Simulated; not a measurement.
# EuF8Mo2, r2SCAN: a self-consistent calculation at fixed positions

Program: an electronic-structure code (development build), plane waves with its own PAW datasets. The system is an isolated atom, molecule or cluster in a periodic box.

## Input

Lengths are in Å, energies in eV and positions fractional. Keys for the starting density, mixing and convergence are left out.

```yaml
crystal:
  lattice:
    - [14.376028, 0.0, 0.0]
    - [0.0, 16.102779, 0.0]
    - [0.0, 0.0, 12.275652]
  atoms:
    - { symbol: Eu, position: [0.499235497, 0.493920478, 0.568072446] }
    - { symbol: F, position: [0.430324257, 0.620935694, 0.499637394] }
    - { symbol: Mo, position: [0.38095663, 0.714400604, 0.448258618] }
    - { symbol: F, position: [0.393892645, 0.677916137, 0.313133402] }
    - { symbol: F, position: [0.267383761, 0.667110962, 0.45271702] }
    - { symbol: F, position: [0.492143221, 0.761288627, 0.443893147] }
    - { symbol: F, position: [0.364368604, 0.752186227, 0.583916265] }
    - { symbol: F, position: [0.569018355, 0.367916946, 0.639028375] }
    - { symbol: Mo, position: [0.618644581, 0.274556235, 0.686866598] }
    - { symbol: F, position: [0.732616239, 0.321223261, 0.683387569] }
    - { symbol: F, position: [0.634755136, 0.238711373, 0.552820219] }
kpoints:
  mp_grid: { grid: [1, 1, 1], shift: [0.0, 0.0, 0.0] }
magnetization:
  spin_polarized: false
scf:
  occupations: { method: fermi_dirac, width: 0.0214 }
  lower_state_search: standard
hamiltonian:
  pseudopotentials: { kind: paw }
  xc: r2scan
basis:
  ecutwfc: 500
```

## Result

- Free energy: -25178.9005 eV per cell, -2288.9910 eV per atom (its zero depends on the PAW datasets)
- Energy extrapolated to zero smearing: -25178.8531 eV per cell
- Valence electrons: 101
- k-points at the start of the run: 1
- Spin: not polarised

Electrons near each atom are the smooth valence density's integral over a sphere (radii in Å: Eu 1.40, F 0.96, Mo 1.40). The spheres may overlap, only waves up to 11 Å⁻¹ are summed, and the values aren't ionic charges.

| Atom | Electrons |
|---|---|
| Eu 1 | 14.70 |
| F 2 | 6.85 |
| Mo 3 | 14.75 |
| F 4 | 6.83 |
| F 5 | 6.80 |
| F 6 | 6.83 |
| F 7 | 6.81 |
| F 8 | 6.86 |
| Mo 9 | 13.81 |
| F 10 | 6.78 |
| F 11 | 6.81 |

Long-wave Fourier components of the smooth valence density, as its integral over the cell times exp(-iG·r), in electrons:

| h k l | d, Å | Re | Im |
|---|---|---|---|
| 0 1 0 | 16.103 | -39.6 | 11.9 |
| 1 0 0 | 14.376 | -71.7 | -4.77 |
| 0 0 1 | 12.276 | -74.8 | 21.2 |
| 1 1 0 | 10.724 | 78.5 | -7.14 |
| 1 -1 0 | 10.724 | -18.2 | 14.2 |
| 0 1 1 | 9.762 | 64.5 | -29.2 |
| 0 1 -1 | 9.762 | -3.88 | -9.66 |
| 1 0 1 | 9.335 | 30.2 | -2.50 |
| 1 0 -1 | 9.335 | 78.8 | 25.0 |
| 1 1 1 | 8.076 | -70.5 | 28.1 |
| 1 1 -1 | 8.076 | -44.4 | -10.6 |
| 1 -1 1 | 8.076 | 40.1 | -22.4 |
| 1 -1 -1 | 8.076 | -20.7 | -16.0 |
| 0 2 0 | 8.051 | -40.7 | -6.32 |

This state isn't known to be the ground state.
